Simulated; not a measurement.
# LiF6BiK2, HSE06: a self-consistent calculation at fixed positions

Program: an electronic-structure code (development build), plane waves with its own PAW datasets. The cell is a known structure type with other elements put in, at an estimated volume. It was generated, and needn't be a real material.

## Input

Lengths are in Å, energies in eV and positions fractional. Keys for the starting density, mixing and convergence are left out.

```yaml
crystal:
  lattice:
    - [0.0, 4.592133, 4.592133]
    - [4.592133, 0.0, 4.592133]
    - [4.592133, 4.592133, 0.0]
  atoms:
    - { symbol: Li, position: [0.5, 0.5, 0.5] }
    - { symbol: F, position: [0.77, 0.23, 0.23] }
    - { symbol: F, position: [0.23, 0.77, 0.23] }
    - { symbol: F, position: [0.23, 0.77, 0.77] }
    - { symbol: F, position: [0.77, 0.23, 0.77] }
    - { symbol: F, position: [0.23, 0.23, 0.77] }
    - { symbol: F, position: [0.77, 0.77, 0.23] }
    - { symbol: Bi, position: [0.0, 0.0, 0.0] }
    - { symbol: K, position: [0.25, 0.25, 0.25] }
    - { symbol: K, position: [0.75, 0.75, 0.75] }
kpoints:
  mp_grid: { grid: [2, 2, 2], shift: [0, 0, 0] }
magnetization:
  spin_polarized: false
scf:
  occupations: { method: fermi_dirac }
hamiltonian:
  pseudopotentials: { kind: paw }
  xc: hse06
basis:
  ecutwfc: 420
```

## Result

The hybrid ran on the mesh above. Its free energy and density were then corrected to a 4×4×4 mesh, by adding the change that a PBE run showed between the two meshes.

- Free energy: -20539.0244 eV per cell, -2053.9024 eV per atom (its zero depends on the PAW datasets)
- Valence electrons: 78
- k-points at the start of the run: 3
- Spin: not polarised

Electrons near each atom are the smooth valence density's integral over a sphere (radii in Å: Li 1.40, F 0.96, Bi 1.40, K 1.40). The spheres may overlap, only waves up to 11 Å⁻¹ are summed, and the values aren't ionic charges.

| Atom | Electrons |
|---|---|
| Li 1 | 2.24 |
| F 2 | 6.75 |
| F 3 | 6.75 |
| F 4 | 6.75 |
| F 5 | 6.75 |
| F 6 | 6.75 |
| F 7 | 6.75 |
| Bi 8 | 13.03 |
| K 9 | 7.77 |
| K 10 | 7.77 |

Long-wave Fourier components of the smooth valence density, as its integral over the cell times exp(-iG·r), in electrons:

| h k l | d, Å | Re | Im |
|---|---|---|---|
| 0 1 0 | 5.303 | 14.3 | 0.00 |
| 1 0 0 | 5.303 | 14.3 | 0.00 |
| 1 1 1 | 5.303 | 14.3 | 0.00 |
| 0 0 1 | 5.303 | 14.3 | 0.00 |
| 0 1 1 | 4.592 | 13.0 | 0.00 |
| 1 0 1 | 4.592 | 13.0 | 0.00 |
| 1 1 0 | 4.592 | 13.0 | 0.00 |
| 1 -1 0 | 3.247 | 10.2 | 0.00 |
| 1 2 1 | 3.247 | 10.2 | 0.00 |
| 2 1 1 | 3.247 | 10.2 | 0.00 |
| 0 1 -1 | 3.247 | 10.2 | 0.00 |
| 1 0 -1 | 3.247 | 10.2 | 0.00 |
| 1 1 2 | 3.247 | 10.2 | 0.00 |
| 0 2 1 | 2.769 | 4.28 | 0.00 |

This state isn't known to be the ground state.
